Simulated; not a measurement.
# Bi2Mg2Cr, r2SCAN: a self-consistent calculation at fixed positions

Program: an electronic-structure code (development build), plane waves with its own PAW datasets. The cell is a known structure type with other elements put in, then strained and with its atoms displaced. It was generated, and needn't be a real material.

## Input

Lengths are in Å, energies in eV and positions fractional. Keys for the starting density, mixing and convergence are left out.

```yaml
crystal:
  lattice:
    - [2.324184, 3.904587, 0.009344]
    - [-2.241349, 3.856762, 0.008056]
    - [0.002179, 0.016991, 7.720142]
  atoms:
    - { symbol: Bi, position: [0.2983, 0.376997, 0.23994] }
    - { symbol: Bi, position: [0.656403, 0.577995, 0.726362] }
    - { symbol: Mg, position: [0.339917, 0.304813, 0.621767] }
    - { symbol: Mg, position: [0.644762, 0.585653, 0.3973] }
    - { symbol: Cr, position: [0.071254, 0.955611, 0.998896] }
kpoints:
  mp_grid: { grid: [5, 5, 3], shift: [0.5, 0.5, 0.5] }
magnetization:
  spin_polarized: false
scf:
  occupations: { method: gaussian, width: 0.1174 }
  lower_state_search: "off"
hamiltonian:
  pseudopotentials: { kind: paw }
  xc: r2scan
basis:
  ecutwfc: 500
```

## Result

- Free energy: -32052.3477 eV per cell, -6410.4695 eV per atom (its zero depends on the PAW datasets)
- Energy extrapolated to zero smearing: -32052.3030 eV per cell
- Valence electrons: 64
- k-points at the start of the run: 38
- Spin: not polarised

Electrons near each atom are the smooth valence density's integral over a sphere (radii in Å: Bi 1.40, Mg 1.40, Cr 1.40). The spheres may overlap, only waves up to 11 Å⁻¹ are summed, and the values aren't ionic charges.

| Atom | Electrons |
|---|---|
| Bi 1 | 13.05 |
| Bi 2 | 13.17 |
| Mg 3 | 9.12 |
| Mg 4 | 9.16 |
| Cr 5 | 12.65 |

Long-wave Fourier components of the smooth valence density, as its integral over the cell times exp(-iG·r), in electrons:

| h k l | d, Å | Re | Im |
|---|---|---|---|
| 0 0 1 | 7.720 | -2.21 | 0.81 |
| 1 0 0 | 3.971 | -8.08 | -6.39 |
| 0 1 0 | 3.899 | -15.2 | -2.67 |
| 1 1 0 | 3.880 | 3.21 | -4.44 |
| 0 0 2 | 3.860 | -6.34 | -4.43 |
| 1 0 1 | 3.535 | 7.90 | -8.71 |
| 1 0 -1 | 3.528 | 24.9 | -4.04 |
| 0 1 1 | 3.483 | 14.1 | 4.52 |
| 0 1 -1 | 3.478 | 21.1 | 3.09 |
| 1 1 1 | 3.473 | 20.8 | 3.12 |
| 1 1 -1 | 3.461 | 3.53 | 0.44 |
| 1 0 2 | 2.772 | 2.66 | -0.33 |
| 1 0 -2 | 2.764 | 22.4 | -2.67 |
| 0 1 2 | 2.745 | 8.45 | 4.16 |

This state isn't known to be the ground state.
